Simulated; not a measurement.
# Sb2Co2Sm, PBE: a self-consistent calculation at fixed positions

Program: an electronic-structure code (development build), plane waves with its own PAW datasets. The cell is a known structure type with other elements put in, then strained and with its atoms displaced. It was generated, and needn't be a real material.

## Input

Lengths are in Å, energies in eV and positions fractional. Keys for the starting density, mixing and convergence are left out.

```yaml
crystal:
  lattice:
    - [0.064442, 4.283465, -0.0123]
    - [4.211061, 0.064442, 0.002028]
    - [2.135417, 2.18811, -4.928778]
  atoms:
    - { symbol: Sb, position: [0.37908, 0.367691, 0.226823] }
    - { symbol: Sb, position: [0.587202, 0.609843, 0.767353] }
    - { symbol: Co, position: [0.745843, 0.227778, 0.496779] }
    - { symbol: Co, position: [0.276166, 0.754002, 0.503656] }
    - { symbol: Sm, position: [0.062195, 0.026362, 0.022062] }
kpoints:
  mp_grid: { grid: [5, 5, 4], shift: [0.0, 0.0, 0.5] }
magnetization:
  spin_polarized: false
scf:
  occupations: { method: fermi_dirac }
  lower_state_search: "off"
hamiltonian:
  pseudopotentials: { kind: paw }
  xc: pbe
basis:
  ecutwfc: 420
```

## Result

- Free energy: -31460.0253 eV per cell, -6292.0051 eV per atom (its zero depends on the PAW datasets)
- Energy extrapolated to zero smearing: -31459.5898 eV per cell
- Valence electrons: 80
- k-points at the start of the run: 50
- Spin: not polarised

Electrons near each atom are the smooth valence density's integral over a sphere (radii in Å: Sb 1.40, Co 1.39, Sm 1.40). The spheres may overlap, only waves up to 11 Å⁻¹ are summed, and the values aren't ionic charges.

| Atom | Electrons |
|---|---|
| Sb 1 | 13.84 |
| Sb 2 | 13.84 |
| Co 3 | 16.89 |
| Co 4 | 16.94 |
| Sm 5 | 13.88 |

Long-wave Fourier components of the smooth valence density, as its integral over the cell times exp(-iG·r), in electrons:

| h k l | d, Å | Re | Im |
|---|---|---|---|
| 0 0 1 | 4.924 | -15.0 | -1.61 |
| 1 0 1 | 3.935 | -2.34 | -7.66 |
| 1 0 0 | 3.918 | -9.64 | -5.81 |
| 0 1 0 | 3.872 | -2.46 | -2.76 |
| 0 1 1 | 3.869 | -9.16 | -4.88 |
| 1 1 1 | 3.049 | -0.69 | -1.84 |
| 1 -1 0 | 2.957 | 0.82 | 1.89 |
| 1 0 2 | 2.612 | 12.1 | -3.04 |
| 1 0 -1 | 2.598 | 16.6 | -1.30 |
| 1 1 2 | 2.596 | 29.1 | -5.49 |
| 0 1 -1 | 2.590 | 15.1 | 0.18 |
| 1 1 0 | 2.588 | 31.5 | -3.76 |
| 0 1 2 | 2.587 | 17.7 | -2.13 |
| 1 -1 1 | 2.541 | 29.8 | -5.49 |

This state isn't known to be the ground state.
